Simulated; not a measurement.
# AgBr, PBE: a self-consistent calculation at fixed positions

Program: an electronic-structure code (development build), plane waves with its own PAW datasets. The cell is a known structure type with other elements put in, then strained and with its atoms displaced. It was generated, and needn't be a real material.

## Input

Lengths are in Å, energies in eV and positions fractional. Keys for the starting density, mixing and convergence are left out.

```yaml
crystal:
  lattice:
    - [0.043725, 2.76469, 2.768897]
    - [2.816282, 0.011727, 2.800895]
    - [2.817251, 2.797657, 0.010758]
  atoms:
    - { symbol: Ag, position: [0.951226, 0.974526, 0.046281] }
    - { symbol: Br, position: [0.493453, 0.534948, 0.466247] }
kpoints:
  mp_grid: { grid: [6, 6, 6], shift: [0.0, 0.0, 0.5] }
magnetization:
  spin_polarized: false
scf:
  occupations: { method: fermi_dirac }
  lower_state_search: "off"
hamiltonian:
  pseudopotentials: { kind: paw }
  xc: pbe
basis:
  ecutwfc: 420
```

## Result

- Free energy: -10374.0846 eV per cell, -5187.0423 eV per atom (its zero depends on the PAW datasets)
- Energy extrapolated to zero smearing: -10374.0846 eV per cell
- Valence electrons: 26
- k-points at the start of the run: 108
- Spin: not polarised

Electrons near each atom are the smooth valence density's integral over a sphere (radii in Å: Ag 1.40, Br 1.40). The spheres may overlap, only waves up to 11 Å⁻¹ are summed, and the values aren't ionic charges.

| Atom | Electrons |
|---|---|
| Ag 1 | 18.03 |
| Br 2 | 6.20 |

Long-wave Fourier components of the smooth valence density, as its integral over the cell times exp(-iG·r), in electrons:

| h k l | d, Å | Re | Im |
|---|---|---|---|
| 1 1 1 | 3.239 | 9.87 | 2.23 |
| 0 0 1 | 3.223 | 9.57 | -4.50 |
| 0 1 0 | 3.221 | 9.96 | 2.83 |
| 1 0 0 | 3.172 | 9.40 | 3.85 |
| 0 1 1 | 2.794 | 14.4 | -1.59 |
| 1 1 0 | 2.779 | 13.1 | 4.97 |
| 1 0 1 | 2.775 | 14.3 | 0.79 |
| 1 2 1 | 1.986 | 8.62 | 2.63 |
| 1 1 2 | 1.985 | 9.00 | -0.79 |
| 0 1 -1 | 1.971 | 8.08 | 3.32 |
| 2 1 1 | 1.956 | 7.92 | 3.85 |
| 1 0 -1 | 1.956 | 7.42 | 4.50 |
| 1 -1 0 | 1.953 | 8.71 | 1.36 |
| 1 2 2 | 1.697 | 6.36 | 0.30 |

This state isn't known to be the ground state.
